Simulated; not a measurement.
# Cu2Li2O4, PBEsol: a self-consistent calculation at fixed positions

Program: an electronic-structure code (development build), plane waves with its own PAW datasets. The cell is a known structure type with other elements put in, at an estimated volume. It was generated, and needn't be a real material.

## Input

Lengths are in Å, energies in eV and positions fractional. Keys for the starting density, mixing and convergence are left out.

```yaml
crystal:
  lattice:
    - [2.77284296, 0.0, 0.0]
    - [0.0, 5.69100018, 0.0]
    - [0.0, 0.0, 4.5195858]
  atoms:
    - { symbol: Cu, position: [0.25, 0.6347, 0.25], spin: 1, spin_axis: [-0.18528, -0.38994, -0.90201] }
    - { symbol: Cu, position: [0.75, 0.3653, 0.75], spin: 1, spin_axis: [0.60405, 0.25331, -0.75562] }
    - { symbol: Li, position: [0.25, 0.126, 0.25] }
    - { symbol: Li, position: [0.75, 0.874, 0.75] }
    - { symbol: O, position: [0.25, 0.144, 0.75] }
    - { symbol: O, position: [0.75, 0.856, 0.25] }
    - { symbol: O, position: [0.25, 0.602, 0.75] }
    - { symbol: O, position: [0.75, 0.398, 0.25] }
kpoints:
  mp_grid: { grid: [6, 3, 4], shift: [0.5, 0.0, 0.5] }
magnetization:
  noncollinear: true
  spin_orbit: false
scf:
  occupations: { method: fermi_dirac }
hamiltonian:
  pseudopotentials: { kind: paw }
  xc: pbesol
basis:
  ecutwfc: 420
```

## Result

- Free energy: -15825.3180 eV per cell, -1978.1647 eV per atom (its zero depends on the PAW datasets)
- Energy extrapolated to zero smearing: -15825.2551 eV per cell
- Valence electrons: 68
- k-points at the start of the run: 12
- Spin: spinor wavefunctions
- Total spin moment of the cell: about (0.4, -0.1, -1.6) μB

Electrons near each atom are the smooth valence density's integral over a sphere (radii in Å: Cu 1.40, Li 1.40, O 0.95). The spheres may overlap, only waves up to 11 Å⁻¹ are summed, and the values aren't ionic charges. The spin moments are the program's own, under a smooth weight round each atom that overlaps its neighbours', so an atom can show some of a neighbour's spin and they needn't add up to the total.

| Atom | Electrons | Spin moment (x, y, z), μB |
|---|---|---|
| Cu 1 | 19.51 | 0.11, -0.04, -0.44 |
| Cu 2 | 19.51 | 0.11, -0.04, -0.44 |
| Li 3 | 3.32 | 0.01, 0.00, -0.03 |
| Li 4 | 3.32 | 0.01, 0.00, -0.03 |
| O 5 | 5.63 | 0.04, -0.01, -0.16 |
| O 6 | 5.63 | 0.04, -0.01, -0.16 |
| O 7 | 5.60 | 0.07, -0.02, -0.29 |
| O 8 | 5.60 | 0.07, -0.02, -0.29 |

Long-wave Fourier components of the smooth valence density, as its integral over the cell times exp(-iG·r), in electrons:

| h k l | d, Å | Re | Im |
|---|---|---|---|
| 0 1 0 | 5.691 | -21.4 | 0.00 |
| 0 1 1 | 3.539 | 21.9 | 0.00 |
| 0 1 -1 | 3.539 | -21.9 | 0.00 |
| 0 2 0 | 2.845 | -3.07 | 0.00 |
| 1 1 0 | 2.493 | 15.8 | 0.00 |
| 1 -1 0 | 2.493 | -15.8 | 0.00 |
| 0 2 1 | 2.408 | -14.5 | 0.00 |
| 0 2 -1 | 2.408 | 14.5 | 0.00 |
| 1 0 1 | 2.364 | -14.1 | 0.00 |
| 1 0 -1 | 2.364 | 14.1 | 0.00 |
| 0 0 2 | 2.260 | -41.5 | 0.00 |
| 1 1 1 | 2.183 | 12.6 | 0.00 |
| 1 1 -1 | 2.183 | -12.6 | 0.00 |
| 1 -1 1 | 2.183 | 12.6 | 0.00 |

This state isn't known to be the ground state.
